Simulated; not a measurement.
# W4S4Hg6, a composed functional: a self-consistent calculation at fixed positions

Program: an electronic-structure code (development build), plane waves with its own PAW datasets. The cell is a known structure type with other elements put in, then strained and with its atoms displaced. It was generated, and needn't be a real material.

## Input

Lengths are in Å, energies in eV and positions fractional. Keys for the starting density, mixing and convergence are left out.

```yaml
crystal:
  lattice:
    - [-4.245277, 4.28472, 4.198857]
    - [4.222418, -4.287599, 4.178877]
    - [4.257072, 4.299394, -4.201736]
  atoms:
    - { symbol: W, position: [0.080411, 0.07948, 0.073935] }
    - { symbol: W, position: [0.504439, 0.005213, 0.422685] }
    - { symbol: W, position: [0.422284, 0.509995, 0.003547] }
    - { symbol: W, position: [0.996946, 0.420686, 0.495042] }
    - { symbol: S, position: [0.58098, 0.577547, 0.576726] }
    - { symbol: S, position: [0.497798, 0.004242, 0.915842] }
    - { symbol: S, position: [0.926303, 0.503233, 0.010191] }
    - { symbol: S, position: [0.998969, 0.923611, 0.494874] }
    - { symbol: Hg, position: [0.251717, 0.581653, 0.330611] }
    - { symbol: Hg, position: [0.749283, 0.927237, 0.171762] }
    - { symbol: Hg, position: [0.333789, 0.254668, 0.582952] }
    - { symbol: Hg, position: [0.18068, 0.753922, 0.931535] }
    - { symbol: Hg, position: [0.569496, 0.322308, 0.241579] }
    - { symbol: Hg, position: [0.927806, 0.174947, 0.74761] }
kpoints:
  mp_grid: { grid: [3, 3, 3], shift: [0.5, 0.0, 0.5] }
magnetization:
  spin_polarized: false
scf:
  occupations: { method: cold, width: 0.0164 }
  lower_state_search: "off"
hamiltonian:
  pseudopotentials: { kind: paw }
  xc: { exchange: r2scan, correlation: pbesol }
basis:
  ecutwfc: 500
```

## Result

- Free energy: -128300.2824 eV per cell, -9164.3059 eV per atom (its zero depends on the PAW datasets)
- Energy extrapolated to zero smearing: -128300.2821 eV per cell
- Valence electrons: 200
- k-points at the start of the run: 14
- Spin: not polarised

Electrons near each atom are the smooth valence density's integral over a sphere (radii in Å: W 1.40, S 1.32, Hg 1.40). The spheres may overlap, only waves up to 11 Å⁻¹ are summed, and the values aren't ionic charges.

| Atom | Electrons |
|---|---|
| W 1 | 12.06 |
| W 2 | 12.08 |
| W 3 | 12.09 |
| W 4 | 12.05 |
| S 5 | 5.25 |
| S 6 | 5.26 |
| S 7 | 5.25 |
| S 8 | 5.27 |
| Hg 9 | 18.85 |
| Hg 10 | 18.85 |
| Hg 11 | 18.83 |
| Hg 12 | 18.84 |
| Hg 13 | 18.83 |
| Hg 14 | 18.83 |

Long-wave Fourier components of the smooth valence density, as its integral over the cell times exp(-iG·r), in electrons:

| h k l | d, Å | Re | Im |
|---|---|---|---|
| 0 0 1 | 6.041 | 1.19 | -21.8 |
| 1 -1 0 | 6.024 | -0.85 | 21.6 |
| 0 1 -1 | 5.997 | -0.47 | 21.1 |
| 1 0 0 | 5.994 | -1.79 | -22.0 |
| 1 0 -1 | 5.976 | -0.74 | -21.7 |
| 0 1 0 | 5.943 | 0.68 | -21.2 |
| 1 -1 1 | 4.292 | 2.95 | 1.36 |
| 1 -1 -1 | 4.240 | 3.08 | -2.16 |
| 1 1 -1 | 4.189 | 1.82 | -0.77 |
| 0 1 -2 | 3.490 | 18.6 | 29.1 |
| 2 -1 0 | 3.482 | -17.8 | 29.3 |
| 1 0 1 | 3.482 | 16.8 | 26.1 |
| 1 -2 1 | 3.477 | -16.1 | -27.3 |
| 1 0 -2 | 3.471 | -17.2 | -29.0 |

This state isn't known to be the ground state.
